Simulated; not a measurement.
# CdNa4P2, PBE: a self-consistent calculation at fixed positions

Program: an electronic-structure code (development build), plane waves with its own PAW datasets. The cell is strained, with displaced atoms. It was generated, and needn't be a real material.

## Input

Lengths are in Å, energies in eV and positions fractional. Keys for the starting density, mixing and convergence are left out.

```yaml
crystal:
  lattice:
    - [2.638318, 4.740114, 0.081683]
    - [-2.846048, 4.860047, 0.145]
    - [-2.877054, 1.867204, 8.921587]
  atoms:
    - { symbol: Cd, position: [0.006459, 0.018641, 0.981871] }
    - { symbol: Na, position: [0.436124, 0.169962, 0.172076] }
    - { symbol: Na, position: [0.578741, 0.773151, 0.842716] }
    - { symbol: P, position: [0.112885, 0.847901, 0.273212] }
    - { symbol: P, position: [0.932014, 0.156432, 0.720418] }
    - { symbol: Na, position: [0.168475, 0.601841, 0.647043] }
    - { symbol: Na, position: [0.83931, 0.379078, 0.397177] }
kpoints:
  mp_grid: { grid: [4, 4, 2], shift: [0.5, 0.0, 0.0] }
magnetization:
  spin_polarized: false
scf:
  occupations: { method: fermi_dirac }
  lower_state_search: "off"
hamiltonian:
  pseudopotentials: { kind: paw }
  xc: pbe
basis:
  ecutwfc: 420
```

## Result

- Free energy: -15713.0079 eV per cell, -2244.7154 eV per atom (its zero depends on the PAW datasets)
- Energy extrapolated to zero smearing: -15713.0045 eV per cell
- Valence electrons: 66
- k-points at the start of the run: 16
- Spin: not polarised

Electrons near each atom are the smooth valence density's integral over a sphere (radii in Å: Cd 1.40, Na 1.40, P 1.39). The spheres may overlap, only waves up to 11 Å⁻¹ are summed, and the values aren't ionic charges.

| Atom | Electrons |
|---|---|
| Cd 1 | 18.84 |
| Na 2 | 8.19 |
| Na 3 | 8.18 |
| P 4 | 4.18 |
| P 5 | 4.37 |
| Na 6 | 8.17 |
| Na 7 | 8.18 |

Long-wave Fourier components of the smooth valence density, as its integral over the cell times exp(-iG·r), in electrons:

| h k l | d, Å | Re | Im |
|---|---|---|---|
| 0 0 1 | 8.843 | 14.0 | 3.32 |
| 0 1 1 | 4.804 | 13.4 | -1.42 |
| 1 1 0 | 4.679 | 14.8 | -4.96 |
| 1 0 0 | 4.605 | 16.4 | -1.04 |
| 1 1 1 | 4.576 | 9.80 | 0.68 |
| 0 1 0 | 4.492 | 13.4 | -1.85 |
| 0 0 2 | 4.422 | 2.22 | 4.06 |
| 1 0 -1 | 4.401 | 2.88 | -4.61 |
| 0 1 2 | 3.995 | 5.67 | -1.64 |
| 1 0 1 | 3.827 | 3.27 | 2.13 |
| 1 1 -1 | 3.802 | 6.41 | -4.67 |
| 1 1 2 | 3.641 | 37.2 | -1.18 |
| 0 1 -1 | 3.506 | 37.1 | 2.59 |
| 1 0 -2 | 3.499 | 32.7 | 0.50 |

This state isn't known to be the ground state.
